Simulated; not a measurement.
# Sr4Te2N6, r2SCAN: a self-consistent calculation at fixed positions

Program: an electronic-structure code (development build), plane waves with its own PAW datasets. The cell is a known structure type with other elements put in, then strained and with its atoms displaced. It was generated, and needn't be a real material.

## Input

Lengths are in Å, energies in eV and positions fractional. Keys for the starting density, mixing and convergence are left out.

```yaml
crystal:
  lattice:
    - [6.169509, -0.024388, -0.026449]
    - [2.748902, 5.466872, 0.121954]
    - [2.656323, 1.161956, 6.328066]
  atoms:
    - { symbol: Sr, position: [0.353292, 0.045135, 0.802061] }
    - { symbol: Sr, position: [0.654484, 0.948991, 0.199503] }
    - { symbol: Sr, position: [0.091011, 0.675269, 0.664211] }
    - { symbol: Sr, position: [0.909029, 0.330535, 0.335753] }
    - { symbol: Te, position: [0.347441, 0.557102, 0.171888] }
    - { symbol: Te, position: [0.636295, 0.463639, 0.803731] }
    - { symbol: "N", position: [0.124029, 0.840502, 0.236695] }
    - { symbol: "N", position: [0.886324, 0.135124, 0.752073] }
    - { symbol: "N", position: [0.299192, 0.417142, 0.977754] }
    - { symbol: "N", position: [0.710155, 0.574004, 0.997434] }
    - { symbol: "N", position: [0.378336, 0.331341, 0.424191] }
    - { symbol: "N", position: [0.612064, 0.650355, 0.57599] }
kpoints:
  mp_grid: { grid: [4, 4, 3], shift: [0.0, 0.0, 0.0] }
magnetization:
  spin_polarized: false
scf:
  occupations: { method: fermi_dirac }
  lower_state_search: "off"
hamiltonian:
  pseudopotentials: { kind: paw }
  xc: r2scan
basis:
  ecutwfc: 500
```

## Result

- Free energy: -30515.4237 eV per cell, -2542.9520 eV per atom (its zero depends on the PAW datasets)
- Energy extrapolated to zero smearing: -30515.3629 eV per cell
- Valence electrons: 102
- k-points at the start of the run: 26
- Spin: not polarised

Electrons near each atom are the smooth valence density's integral over a sphere (radii in Å: Sr 1.40, Te 1.40, N 1.02). The spheres may overlap, only waves up to 11 Å⁻¹ are summed, and the values aren't ionic charges.

| Atom | Electrons |
|---|---|
| Sr 1 | 8.07 |
| Sr 2 | 8.04 |
| Sr 3 | 8.08 |
| Sr 4 | 8.06 |
| Te 5 | 15.48 |
| Te 6 | 15.71 |
| N 7 | 5.07 |
| N 8 | 4.82 |
| N 9 | 4.99 |
| N 10 | 4.97 |
| N 11 | 4.96 |
| N 12 | 5.35 |

Long-wave Fourier components of the smooth valence density, as its integral over the cell times exp(-iG·r), in electrons:

| h k l | d, Å | Re | Im |
|---|---|---|---|
| 0 0 1 | 6.309 | 9.24 | 1.61 |
| 0 1 0 | 5.362 | -25.0 | 1.89 |
| 1 0 0 | 5.321 | -14.6 | -1.01 |
| 1 1 1 | 4.909 | 18.2 | 1.92 |
| 1 0 1 | 4.743 | -19.6 | -3.29 |
| 1 1 0 | 4.739 | 15.8 | 0.04 |
| 0 1 1 | 4.577 | -1.35 | 0.35 |
| 0 1 -1 | 3.725 | -8.67 | 2.32 |
| 1 0 -1 | 3.617 | 0.10 | 0.06 |
| 1 1 2 | 3.358 | -0.13 | -2.63 |
| 1 -1 0 | 3.233 | 6.83 | 0.43 |
| 1 1 -1 | 3.197 | -8.21 | 0.12 |
| 0 0 2 | 3.154 | -20.8 | -1.25 |
| 1 0 2 | 3.103 | -8.46 | -1.27 |

This state isn't known to be the ground state.
